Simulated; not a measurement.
# ZrCrS2, PBE +U with spin-orbit coupling: a self-consistent calculation at fixed positions

Program: an electronic-structure code (development build), plane waves with its own PAW datasets. The cell is a known structure type with other elements put in, then strained and with its atoms displaced. It was generated, and needn't be a real material.

## Input

Lengths are in Å, energies in eV and positions fractional. Keys for the starting density, mixing and convergence are left out.

```yaml
crystal:
  lattice:
    - [1.80129, 3.070446, 0.136318]
    - [-1.781466, 3.059001, 0.044437]
    - [0.160761, -1.853051, 6.559697]
  atoms:
    - { symbol: Zr, position: [0.472277, 0.527603, 0.509985] }
    - { symbol: Cr, position: [0.003411, 0.990863, 0.005762], spin: 3, spin_axis: [0.12619, 0.97726, -0.17039] }
    - { symbol: S, position: [0.223774, 0.238433, 0.811881] }
    - { symbol: S, position: [0.735345, 0.792072, 0.176814] }
kpoints:
  mp_grid: { grid: [6, 6, 3], shift: [0.5, 0.0, 0.5] }
magnetization:
  noncollinear: true
  spin_orbit: true
scf:
  occupations: { method: methfessel_paxton, width: 0.0517 }
hamiltonian:
  pseudopotentials: { kind: paw_fr }
  xc: pbe
  hubbard:
    projectors: all-electron-ortho-atomic
    sites: [{ species: Cr, l: d, u_eff: 4.53 }]
basis:
  ecutwfc: 420
```

## Result

- Free energy: -9366.0146 eV per cell, -2341.5037 eV per atom (its zero depends on the PAW datasets)
- Energy extrapolated to zero smearing: -9366.0146 eV per cell
- Valence electrons: 38
- k-points at the start of the run: 108
- Spin: spinor wavefunctions
- Total spin moment of the cell: about (1.7, 2.3, 2.9) μB

Electrons near each atom are the smooth valence density's integral over a sphere (radii in Å: Zr 1.40, Cr 1.40, S 1.32). The spheres may overlap, only waves up to 11 Å⁻¹ are summed, and the values aren't ionic charges. The spin moments are the program's own, under a smooth weight round each atom that overlaps its neighbours', so an atom can show some of a neighbour's spin and they needn't add up to the total.

| Atom | Electrons | Spin moment (x, y, z), μB |
|---|---|---|
| Zr 1 | 9.80 | 0.04, 0.06, 0.08 |
| Cr 2 | 13.79 | 1.36, 1.85, 2.35 |
| S 3 | 5.57 | 0.04, 0.05, 0.07 |
| S 4 | 5.64 | 0.05, 0.07, 0.09 |

Eigenvalues of the Hubbard occupation matrices (spin and orbital together):

- Cr 2 3d: 0.04 0.07 0.08 0.11 0.24 0.47 0.94 0.97 0.98 0.99

Long-wave Fourier components of the smooth valence density, as its integral over the cell times exp(-iG·r), in electrons:

| h k l | d, Å | Re | Im |
|---|---|---|---|
| 0 0 1 | 6.605 | 6.81 | 0.32 |
| 0 0 2 | 3.303 | 12.4 | -1.88 |
| 1 0 0 | 3.093 | 3.87 | -1.21 |
| 0 1 0 | 3.041 | 4.62 | 1.49 |
| 1 1 -1 | 2.999 | 0.42 | 0.30 |
| 1 1 0 | 2.973 | 10.0 | 0.18 |
| 0 1 -1 | 2.957 | 10.8 | 0.82 |
| 1 0 -1 | 2.895 | 10.2 | 1.05 |
| 1 0 1 | 2.716 | 17.9 | 0.71 |
| 0 1 1 | 2.601 | 17.0 | -1.18 |
| 1 1 -2 | 2.539 | 14.8 | 1.44 |
| 1 1 1 | 2.493 | 2.94 | 0.25 |
| 0 1 -2 | 2.451 | 0.63 | 1.79 |
| 1 0 -2 | 2.357 | 1.41 | -1.00 |

This state isn't known to be the ground state.
